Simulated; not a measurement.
# Se2ErRb, r2SCAN: a self-consistent calculation at fixed positions

Program: an electronic-structure code (development build), plane waves with its own PAW datasets. The cell matches entry 4318777 of the Crystallography Open Database, at 1.032 times its volume per atom.

## Input

Lengths are in Å, energies in eV and positions fractional. Keys for the starting density, mixing and convergence are left out.

```yaml
crystal:
  lattice:
    - [4.198099, 0.0, 0.0]
    - [-2.099049, 3.635664, 0.0]
    - [0.0, -2.423773, 7.941906]
  atoms:
    - { symbol: Se, position: [0.2322, 0.4644, 0.6966] }
    - { symbol: Se, position: [0.7678, 0.5356, 0.3034] }
    - { symbol: Er, position: [0.5, 0.0, 0.5] }
    - { symbol: Rb, position: [0.0, 0.0, 0.0] }
kpoints:
  mp_grid: { grid: [5, 5, 3], shift: [0.0, 0.0, 0.5] }
magnetization:
  spin_polarized: false
scf:
  occupations: { method: fermi_dirac }
  lower_state_search: standard
hamiltonian:
  pseudopotentials: { kind: paw }
  xc: r2scan
basis:
  ecutwfc: 500
```

## Result

- Free energy: -26338.2940 eV per cell, -6584.5735 eV per atom (its zero depends on the PAW datasets)
- Energy extrapolated to zero smearing: -26338.1084 eV per cell
- Valence electrons: 63
- k-points at the start of the run: 24
- Spin: not polarised

Electrons near each atom are the smooth valence density's integral over a sphere (radii in Å: Se 1.40, Er 1.40, Rb 1.40). The spheres may overlap, only waves up to 11 Å⁻¹ are summed, and the values aren't ionic charges.

| Atom | Electrons |
|---|---|
| Se 1 | 15.12 |
| Se 2 | 15.12 |
| Er 3 | 19.84 |
| Rb 4 | 7.43 |

Long-wave Fourier components of the smooth valence density, as its integral over the cell times exp(-iG·r), in electrons:

| h k l | d, Å | Re | Im |
|---|---|---|---|
| 0 0 1 | 7.942 | -22.5 | 0.00 |
| 0 0 2 | 3.971 | 2.23 | 0.00 |
| 1 -1 0 | 3.594 | -8.16 | 0.00 |
| 0 1 -1 | 3.594 | -8.15 | 0.00 |
| 1 0 0 | 3.594 | -8.16 | 0.00 |
| 1 -1 1 | 3.477 | -2.67 | 0.00 |
| 0 1 0 | 3.477 | -2.65 | 0.00 |
| 1 0 -1 | 3.477 | -2.67 | 0.00 |
| 0 1 -2 | 3.103 | 39.4 | 0.00 |
| 1 0 1 | 3.103 | 39.3 | 0.00 |
| 1 -1 -1 | 3.103 | 39.3 | 0.00 |
| 1 -1 2 | 2.890 | 1.16 | 0.00 |
| 0 1 1 | 2.890 | 1.15 | 0.00 |
| 1 0 -2 | 2.890 | 1.16 | 0.00 |

This state isn't known to be the ground state.
